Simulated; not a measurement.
# K2SiF6, PBE: a self-consistent calculation at fixed positions

Program: an electronic-structure code (development build), plane waves with its own PAW datasets. The cell matches entry 9011292 of the Crystallography Open Database, at 0.991 times its volume per atom.

## Input

Lengths are in Å, energies in eV and positions fractional. Keys for the starting density, mixing and convergence are left out.

```yaml
crystal:
  lattice:
    - [0.0, 4.058316, 4.058316]
    - [4.058316, 0.0, 4.058316]
    - [4.058316, 4.058316, 0.0]
  atoms:
    - { symbol: K, position: [0.25, 0.25, 0.25] }
    - { symbol: K, position: [0.75, 0.75, 0.75] }
    - { symbol: Si, position: [0.0, 0.0, 0.0] }
    - { symbol: F, position: [0.794, 0.206, 0.206] }
    - { symbol: F, position: [0.206, 0.794, 0.206] }
    - { symbol: F, position: [0.206, 0.794, 0.794] }
    - { symbol: F, position: [0.794, 0.206, 0.794] }
    - { symbol: F, position: [0.206, 0.206, 0.794] }
    - { symbol: F, position: [0.794, 0.794, 0.206] }
kpoints:
  mp_grid: { grid: [4, 4, 4], shift: [0.0, 0.0, 0.0] }
magnetization:
  spin_polarized: false
scf:
  occupations: { method: fermi_dirac }
  lower_state_search: "off"
hamiltonian:
  pseudopotentials: { kind: paw }
  xc: pbe
basis:
  ecutwfc: 420
```

## Result

- Free energy: -8573.0579 eV per cell, -952.5620 eV per atom (its zero depends on the PAW datasets)
- Energy extrapolated to zero smearing: -8573.0579 eV per cell
- Valence electrons: 64
- k-points at the start of the run: 8
- Spin: not polarised

Electrons near each atom are the smooth valence density's integral over a sphere (radii in Å: K 1.40, Si 1.40, F 0.96). The spheres may overlap, only waves up to 11 Å⁻¹ are summed, and the values aren't ionic charges.

| Atom | Electrons |
|---|---|
| K 1 | 7.82 |
| K 2 | 7.82 |
| Si 3 | 8.62 |
| F 4 | 6.82 |
| F 5 | 6.82 |
| F 6 | 6.82 |
| F 7 | 6.82 |
| F 8 | 6.82 |
| F 9 | 6.82 |

Long-wave Fourier components of the smooth valence density, as its integral over the cell times exp(-iG·r), in electrons:

| h k l | d, Å | Re | Im |
|---|---|---|---|
| 0 0 1 | 4.686 | 12.5 | 0.00 |
| 0 1 0 | 4.686 | 12.5 | 0.00 |
| 1 0 0 | 4.686 | 12.5 | 0.00 |
| 1 1 1 | 4.686 | 12.5 | 0.00 |
| 0 1 1 | 4.058 | 3.37 | 0.00 |
| 1 0 1 | 4.058 | 3.37 | 0.00 |
| 1 1 0 | 4.058 | 3.37 | 0.00 |
| 0 1 -1 | 2.870 | 2.92 | 0.00 |
| 1 0 -1 | 2.870 | 2.92 | 0.00 |
| 1 1 2 | 2.870 | 2.92 | 0.00 |
| 1 2 1 | 2.870 | 2.92 | 0.00 |
| 1 -1 0 | 2.870 | 2.92 | 0.00 |
| 2 1 1 | 2.870 | 2.92 | 0.00 |
| 0 1 2 | 2.447 | -1.46 | 0.00 |

This state isn't known to be the ground state.
